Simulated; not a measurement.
# Ta7, r2SCAN: a self-consistent calculation at fixed positions

Program: an electronic-structure code (development build), plane waves with its own PAW datasets. The cell is a slab in vacuum. It was generated, and needn't be a real material.

## Input

Lengths are in Å, energies in eV and positions fractional. Keys for the starting density, mixing and convergence are left out.

```yaml
crystal:
  lattice:
    - [2.893183, 0.0, 0.0]
    - [-0.909225, -2.668306, 0.0]
    - [0.0, 0.0, 24.571304]
  atoms:
    - { symbol: Ta, position: [0.325348, 0.915781, 0.054038] }
    - { symbol: Ta, position: [0.818892, 0.451808, 0.144095] }
    - { symbol: Ta, position: [0.259798, 0.750486, 0.243714] }
    - { symbol: Ta, position: [0.824759, 0.194546, 0.326293] }
    - { symbol: Ta, position: [0.352255, 0.701759, 0.427133] }
    - { symbol: Ta, position: [0.724343, 0.212197, 0.526803] }
    - { symbol: Ta, position: [0.391884, 0.689927, 0.643233] }
kpoints:
  mp_grid: { grid: [7, 7, 1], shift: [0.5, 0.5, 0.0] }
magnetization:
  spin_polarized: false
scf:
  occupations: { method: fermi_dirac }
  lower_state_search: "off"
hamiltonian:
  pseudopotentials: { kind: paw }
  xc: r2scan
basis:
  ecutwfc: 500
```

## Result

- Free energy: -69606.3368 eV per cell, -9943.7624 eV per atom (its zero depends on the PAW datasets)
- Energy extrapolated to zero smearing: -69606.1920 eV per cell
- Valence electrons: 91
- k-points at the start of the run: 25
- Spin: not polarised

Electrons near each atom are the smooth valence density's integral over a sphere (radii in Å: Ta 1.40). The spheres may overlap, only waves up to 11 Å⁻¹ are summed, and the values aren't ionic charges.

| Atom | Electrons |
|---|---|
| Ta 1 | 11.27 |
| Ta 2 | 11.38 |
| Ta 3 | 11.54 |
| Ta 4 | 11.51 |
| Ta 5 | 11.23 |
| Ta 6 | 11.14 |
| Ta 7 | 11.01 |

Long-wave Fourier components of the smooth valence density, as its integral over the cell times exp(-iG·r), in electrons:

| h k l | d, Å | Re | Im |
|---|---|---|---|
| 0 0 1 | 24.571 | -17.5 | -32.1 |
| 0 0 2 | 12.286 | 3.64 | -17.0 |
| 0 0 3 | 8.190 | 3.67 | -2.43 |
| 0 0 4 | 6.143 | -4.41 | -5.65 |
| 0 0 5 | 4.914 | -5.91 | -12.2 |
| 0 0 6 | 4.095 | 3.70 | 1.95 |
| 0 0 7 | 3.510 | -4.77 | 1.85 |
| 0 0 8 | 3.071 | -1.26 | -17.2 |
| 1 0 0 | 2.739 | -6.74 | -2.92 |
| 0 0 9 | 2.730 | 4.03 | 7.26 |
| 1 0 1 | 2.722 | 5.61 | -8.42 |
| 1 0 -1 | 2.722 | 3.63 | 1.67 |
| 1 0 2 | 2.673 | -6.46 | 4.20 |
| 1 0 -2 | 2.673 | -4.92 | -2.34 |

This state isn't known to be the ground state.
